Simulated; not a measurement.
# Ga2Mn4O8, RPBE: a self-consistent calculation at fixed positions

Program: an electronic-structure code (development build), plane waves with its own PAW datasets. The cell is a known structure type with other elements put in, at an estimated volume. It was generated, and needn't be a real material.

## Input

Lengths are in Å, energies in eV and positions fractional. Keys for the starting density, mixing and convergence are left out.

```yaml
crystal:
  lattice:
    - [0.0, 5.843767, 0.0]
    - [5.843767, 0.0, 0.0]
    - [2.921884, 2.921884, -4.716273]
  atoms:
    - { symbol: Ga, position: [0.0, 0.0, 0.0] }
    - { symbol: Ga, position: [0.75, 0.25, 0.5] }
    - { symbol: Mn, position: [0.875, 0.625, 0.75] }
    - { symbol: Mn, position: [0.375, 0.625, 0.25] }
    - { symbol: Mn, position: [0.375, 0.625, 0.75] }
    - { symbol: Mn, position: [0.375, 0.125, 0.25] }
    - { symbol: O, position: [0.613, 0.386, 0.228] }
    - { symbol: O, position: [0.136, 0.409, 0.728] }
    - { symbol: O, position: [0.159, 0.386, 0.228] }
    - { symbol: O, position: [0.136, 0.863, 0.728] }
    - { symbol: O, position: [0.137, 0.864, 0.272] }
    - { symbol: O, position: [0.614, 0.387, 0.772] }
    - { symbol: O, position: [0.591, 0.864, 0.272] }
    - { symbol: O, position: [0.614, 0.841, 0.772] }
kpoints:
  mp_grid: { grid: [4, 4, 4], shift: [0.0, 0.0, 0.0] }
magnetization:
  spin_polarized: false
scf:
  occupations: { method: fermi_dirac, width: 0.0229 }
  lower_state_search: "off"
hamiltonian:
  pseudopotentials: { kind: paw }
  xc: rpbe
basis:
  ecutwfc: 420
```

## Result

- Free energy: -27740.6473 eV per cell, -1981.4748 eV per atom (its zero depends on the PAW datasets)
- Energy extrapolated to zero smearing: -27740.6133 eV per cell
- Valence electrons: 134
- k-points at the start of the run: 13
- Spin: not polarised

Electrons near each atom are the smooth valence density's integral over a sphere (radii in Å: Ga 1.40, Mn 1.40, O 0.95). The spheres may overlap, only waves up to 11 Å⁻¹ are summed, and the values aren't ionic charges.

| Atom | Electrons |
|---|---|
| Ga 1 | 12.11 |
| Ga 2 | 12.11 |
| Mn 3 | 14.93 |
| Mn 4 | 14.93 |
| Mn 5 | 14.93 |
| Mn 6 | 14.93 |
| O 7 | 5.66 |
| O 8 | 5.66 |
| O 9 | 5.66 |
| O 10 | 5.66 |
| O 11 | 5.66 |
| O 12 | 5.66 |
| O 13 | 5.66 |
| O 14 | 5.66 |

Long-wave Fourier components of the smooth valence density, as its integral over the cell times exp(-iG·r), in electrons:

| h k l | d, Å | Re | Im |
|---|---|---|---|
| 0 1 0 | 4.968 | -10.4 | 10.4 |
| 0 1 1 | 4.968 | -10.4 | -10.4 |
| 1 0 0 | 4.968 | -10.4 | -10.4 |
| 1 0 1 | 4.968 | -10.4 | 10.4 |
| 1 1 0 | 3.108 | 18.9 | 0.00 |
| 1 1 2 | 3.108 | 18.9 | 0.00 |
| 1 -1 1 | 3.108 | 18.9 | 0.00 |
| 1 -1 -1 | 3.108 | 18.9 | 0.00 |
| 0 2 1 | 2.922 | 18.4 | 0.00 |
| 2 0 1 | 2.922 | 18.4 | 0.00 |
| 0 1 2 | 2.769 | 21.8 | -21.8 |
| 0 1 -1 | 2.769 | 21.8 | 21.8 |
| 1 0 2 | 2.769 | 21.8 | 21.8 |
| 1 0 -1 | 2.769 | 21.8 | -21.8 |

This state isn't known to be the ground state.
